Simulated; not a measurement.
# Sm2As2, r2SCAN: a self-consistent calculation at fixed positions

Program: an electronic-structure code (development build), plane waves with its own PAW datasets. The cell is a known structure type with other elements put in, at an estimated volume. It was generated, and needn't be a real material.

## Input

Lengths are in Å, energies in eV and positions fractional. Keys for the starting density, mixing and convergence are left out.

```yaml
crystal:
  lattice:
    - [2.955056, 5.910112, 2.955056]
    - [2.955056, 0.0, 2.955056]
    - [-2.955056, 0.0, 2.955056]
  atoms:
    - { symbol: Sm, position: [0.0, 0.0, 0.0], spin: 5.0 }
    - { symbol: Sm, position: [0.5, 0.0, 0.5], spin: -5.0 }
    - { symbol: As, position: [0.0, 0.5, 0.5] }
    - { symbol: As, position: [0.5, 0.5, 0.0] }
kpoints:
  mp_grid: { grid: [3, 5, 4], shift: [0.5, 0.0, 0.5] }
magnetization:
  spin_polarized: true
scf:
  occupations: { method: methfessel_paxton, width: 0.075 }
hamiltonian:
  pseudopotentials: { kind: paw }
  xc: r2scan
basis:
  ecutwfc: 500
```

## Result

- Free energy: -26251.5279 eV per cell, -6562.8820 eV per atom (its zero depends on the PAW datasets)
- Energy extrapolated to zero smearing: -26251.5278 eV per cell
- Valence electrons: 62
- k-points at the start of the run: 30 (the crystal's symmetry wasn't imposed)
- Spin: collinear
- Total spin moment of the cell: about 0.0 μB

Electrons near each atom are the smooth valence density's integral over a sphere (radii in Å: Sm 1.40, As 1.40). The spheres may overlap, only waves up to 11 Å⁻¹ are summed, and the values aren't ionic charges. The spin moments are the program's own, from other spheres that don't overlap.

| Atom | Electrons | Spin moment, μB |
|---|---|---|
| Sm 1 | 13.63 | 5.26 |
| Sm 2 | 13.63 | -5.26 |
| As 3 | 14.29 | -0.05 |
| As 4 | 14.29 | 0.05 |

Long-wave Fourier components of the smooth valence density, as its integral over the cell times exp(-iG·r), in electrons:

| h k l | d, Å | Re | Im |
|---|---|---|---|
| 2 1 0 | 3.412 | -2.63 | 0.00 |
| 0 1 0 | 3.412 | -2.65 | 0.00 |
| 1 0 1 | 3.412 | -2.63 | 0.00 |
| 1 0 -1 | 3.412 | -2.64 | 0.00 |
| 1 1 1 | 2.955 | 37.1 | 0.00 |
| 1 1 -1 | 2.955 | 37.1 | 0.00 |
| 2 0 0 | 2.955 | 37.1 | 0.00 |
| 0 0 2 | 2.090 | 25.8 | 0.00 |
| 1 -1 1 | 2.090 | 25.9 | 0.00 |
| 1 -1 -1 | 2.090 | 25.9 | 0.00 |
| 2 2 0 | 2.090 | 25.8 | 0.00 |
| 3 1 -1 | 2.090 | 25.9 | 0.00 |
| 3 1 1 | 2.090 | 25.8 | 0.00 |
| 2 1 -2 | 1.782 | -4.28 | 0.00 |

This state isn't known to be the ground state. An open f shell has many self-consistent states, and a run often ends in a higher one.
